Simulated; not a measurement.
# Rb2In6S4, PBE: a self-consistent calculation at fixed positions

Program: an electronic-structure code (development build), plane waves with its own PAW datasets. The cell is a known structure type with other elements put in, at an estimated volume. It was generated, and needn't be a real material.

## Input

Lengths are in Å, energies in eV and positions fractional. Keys for the starting density, mixing and convergence are left out.

```yaml
crystal:
  lattice:
    - [0.0, 4.360833, 0.0]
    - [8.195512, -2.180417, 0.0]
    - [3.501403, 0.0, -8.567117]
  atoms:
    - { symbol: Rb, position: [0.1354, 0.2708, 0.9574] }
    - { symbol: Rb, position: [0.8646, 0.7292, 0.0426] }
    - { symbol: In, position: [0.5942, 0.1884, 0.3623] }
    - { symbol: In, position: [0.4058, 0.8116, 0.6377] }
    - { symbol: In, position: [0.689, 0.378, 0.5705] }
    - { symbol: In, position: [0.311, 0.622, 0.4295] }
    - { symbol: In, position: [0.0609, 0.1218, 0.5968] }
    - { symbol: In, position: [0.9391, 0.8782, 0.4032] }
    - { symbol: S, position: [0.477, 0.954, 0.2485] }
    - { symbol: S, position: [0.523, 0.046, 0.7515] }
    - { symbol: S, position: [0.1921, 0.3842, 0.3247] }
    - { symbol: S, position: [0.8079, 0.6158, 0.6753] }
kpoints:
  mp_grid: { grid: [4, 3, 2], shift: [0.0, 0.5, 0.0] }
magnetization:
  spin_polarized: false
scf:
  occupations: { method: fermi_dirac }
  lower_state_search: "off"
hamiltonian:
  pseudopotentials: { kind: paw }
  xc: pbe
basis:
  ecutwfc: 420
```

## Result

- Free energy: -43728.6065 eV per cell, -3644.0505 eV per atom (its zero depends on the PAW datasets)
- Energy extrapolated to zero smearing: -43728.5234 eV per cell
- Valence electrons: 120
- k-points at the start of the run: 14
- Spin: not polarised

Electrons near each atom are the smooth valence density's integral over a sphere (radii in Å: Rb 1.40, In 1.40, S 1.32). The spheres may overlap, only waves up to 11 Å⁻¹ are summed, and the values aren't ionic charges.

| Atom | Electrons |
|---|---|
| Rb 1 | 7.45 |
| Rb 2 | 7.45 |
| In 3 | 11.63 |
| In 4 | 11.63 |
| In 5 | 11.66 |
| In 6 | 11.66 |
| In 7 | 11.64 |
| In 8 | 11.64 |
| S 9 | 5.45 |
| S 10 | 5.45 |
| S 11 | 5.41 |
| S 12 | 5.41 |

Long-wave Fourier components of the smooth valence density, as its integral over the cell times exp(-iG·r), in electrons:

| h k l | d, Å | Re | Im |
|---|---|---|---|
| 0 0 1 | 8.567 | -46.5 | 0.00 |
| 0 1 0 | 7.586 | 9.14 | 0.00 |
| 0 1 1 | 7.187 | -2.04 | 0.00 |
| 0 1 -1 | 4.843 | -2.56 | 0.00 |
| 0 1 2 | 4.537 | -5.54 | 0.00 |
| 0 0 2 | 4.284 | 13.0 | 0.00 |
| 1 0 0 | 4.191 | -2.80 | 0.00 |
| 1 -1 0 | 4.191 | -2.80 | 0.00 |
| 0 2 1 | 4.088 | -0.26 | 0.00 |
| 1 0 1 | 3.930 | 7.01 | 0.00 |
| 1 -1 -1 | 3.930 | 7.02 | 0.00 |
| 0 2 0 | 3.793 | -14.6 | 0.00 |
| 1 -1 1 | 3.619 | 7.82 | 0.00 |
| 1 0 -1 | 3.619 | 7.82 | 0.00 |

This state isn't known to be the ground state.
